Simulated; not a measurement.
# CuCrS2, r2SCAN: a self-consistent calculation at fixed positions

Program: an electronic-structure code (development build), plane waves with its own PAW datasets. The cell matches entry 9012112 of the Crystallography Open Database, at 0.983 times its volume per atom.

## Input

Lengths are in Å, energies in eV and positions fractional. Keys for the starting density, mixing and convergence are left out.

```yaml
crystal:
  lattice:
    - [1.72637084, 0.99671967, 6.16948903]
    - [-1.72637084, 0.99671967, 6.16948903]
    - [0.0, -1.99343933, 6.16948903]
  atoms:
    - { symbol: Cu, position: [0.1475, 0.1475, 0.1475] }
    - { symbol: Cr, position: [0.0, 0.0, 0.0] }
    - { symbol: S, position: [0.2661, 0.2661, 0.2661] }
    - { symbol: S, position: [0.7417, 0.7417, 0.7417] }
kpoints:
  mp_grid: { grid: [6, 6, 6], shift: [0.0, 0.0, 0.0] }
magnetization:
  spin_polarized: false
scf:
  occupations: { method: tetrahedron }
  lower_state_search: "off"
hamiltonian:
  pseudopotentials: { kind: paw }
  xc: r2scan
basis:
  ecutwfc: 500
```

## Result

- Free energy: -11826.7676 eV per cell, -2956.6919 eV per atom (its zero depends on the PAW datasets)
- Valence electrons: 45
- k-points at the start of the run: 32
- Spin: not polarised

Electrons near each atom are the smooth valence density's integral over a sphere (radii in Å: Cu 1.40, Cr 1.40, S 1.32). The spheres may overlap, only waves up to 11 Å⁻¹ are summed, and the values aren't ionic charges.

| Atom | Electrons |
|---|---|
| Cu 1 | 18.64 |
| Cr 2 | 13.53 |
| S 3 | 5.56 |
| S 4 | 5.57 |

Long-wave Fourier components of the smooth valence density, as its integral over the cell times exp(-iG·r), in electrons:

| h k l | d, Å | Re | Im |
|---|---|---|---|
| 1 1 1 | 6.170 | -1.78 | -6.36 |
| 2 2 2 | 3.085 | 15.7 | 10.5 |
| 0 0 1 | 2.952 | 17.6 | -11.5 |
| 0 1 0 | 2.952 | 17.6 | -11.5 |
| 1 0 0 | 2.952 | 17.6 | -11.5 |
| 0 1 1 | 2.845 | 0.36 | -13.4 |
| 1 0 1 | 2.845 | 0.36 | -13.4 |
| 1 1 0 | 2.845 | 0.36 | -13.4 |
| 1 1 2 | 2.511 | 0.32 | 6.80 |
| 1 2 1 | 2.511 | 0.32 | 6.80 |
| 2 1 1 | 2.511 | 0.32 | 6.80 |
| 1 2 2 | 2.326 | 5.57 | 12.8 |
| 2 1 2 | 2.326 | 5.57 | 12.8 |
| 2 2 1 | 2.326 | 5.57 | 12.8 |

This state isn't known to be the ground state.
